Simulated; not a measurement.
# BaTiO3, r2SCAN: a self-consistent calculation at fixed positions

Program: an electronic-structure code (development build), plane waves with its own PAW datasets. The cell matches entry 1559963 of the Crystallography Open Database, at 1.017 times its volume per atom.

## Input

Lengths are in Å, energies in eV and positions fractional. Keys for the starting density, mixing and convergence are left out.

```yaml
crystal:
  lattice:
    - [4.05861718, 0.0, 0.0]
    - [0.0, 4.05861718, 0.0]
    - [0.0, 0.0, 4.05861718]
  atoms:
    - { symbol: Ba, position: [0.0, 0.0, 0.0] }
    - { symbol: Ti, position: [0.5, 0.5, 0.5] }
    - { symbol: O, position: [0.5, 0.5, 0.0] }
    - { symbol: O, position: [0.0, 0.5, 0.5] }
    - { symbol: O, position: [0.5, 0.0, 0.5] }
kpoints:
  mp_grid: { grid: [5, 5, 5], shift: [0.0, 0.0, 0.0] }
magnetization:
  spin_polarized: false
scf:
  occupations: { method: fermi_dirac }
  lower_state_search: "off"
hamiltonian:
  pseudopotentials: { kind: paw }
  xc: r2scan
basis:
  ecutwfc: 500
```

## Result

- Free energy: -10183.7109 eV per cell, -2036.7422 eV per atom (its zero depends on the PAW datasets)
- Energy extrapolated to zero smearing: -10183.7109 eV per cell
- Valence electrons: 40
- k-points at the start of the run: 10
- Spin: not polarised

Electrons near each atom are the smooth valence density's integral over a sphere (radii in Å: Ba 1.40, Ti 1.40, O 0.95). The spheres may overlap, only waves up to 11 Å⁻¹ are summed, and the values aren't ionic charges.

| Atom | Electrons |
|---|---|
| Ba 1 | 7.41 |
| Ti 2 | 11.41 |
| O 3 | 5.71 |
| O 4 | 5.71 |
| O 5 | 5.71 |

Long-wave Fourier components of the smooth valence density, as its integral over the cell times exp(-iG·r), in electrons:

| h k l | d, Å | Re | Im |
|---|---|---|---|
| 0 0 1 | 4.059 | -8.52 | 0.00 |
| 0 1 0 | 4.059 | -8.52 | 0.00 |
| 1 0 0 | 4.059 | -8.52 | 0.00 |
| 0 1 1 | 2.870 | 5.58 | 0.00 |
| 0 1 -1 | 2.870 | 5.58 | 0.00 |
| 1 0 1 | 2.870 | 5.58 | 0.00 |
| 1 0 -1 | 2.870 | 5.58 | 0.00 |
| 1 1 0 | 2.870 | 5.58 | 0.00 |
| 1 -1 0 | 2.870 | 5.58 | 0.00 |
| 1 1 1 | 2.343 | 7.27 | 0.00 |
| 1 1 -1 | 2.343 | 7.27 | 0.00 |
| 1 -1 1 | 2.343 | 7.27 | 0.00 |
| 1 -1 -1 | 2.343 | 7.27 | 0.00 |
| 0 0 2 | 2.029 | 15.2 | 0.00 |

This state isn't known to be the ground state.
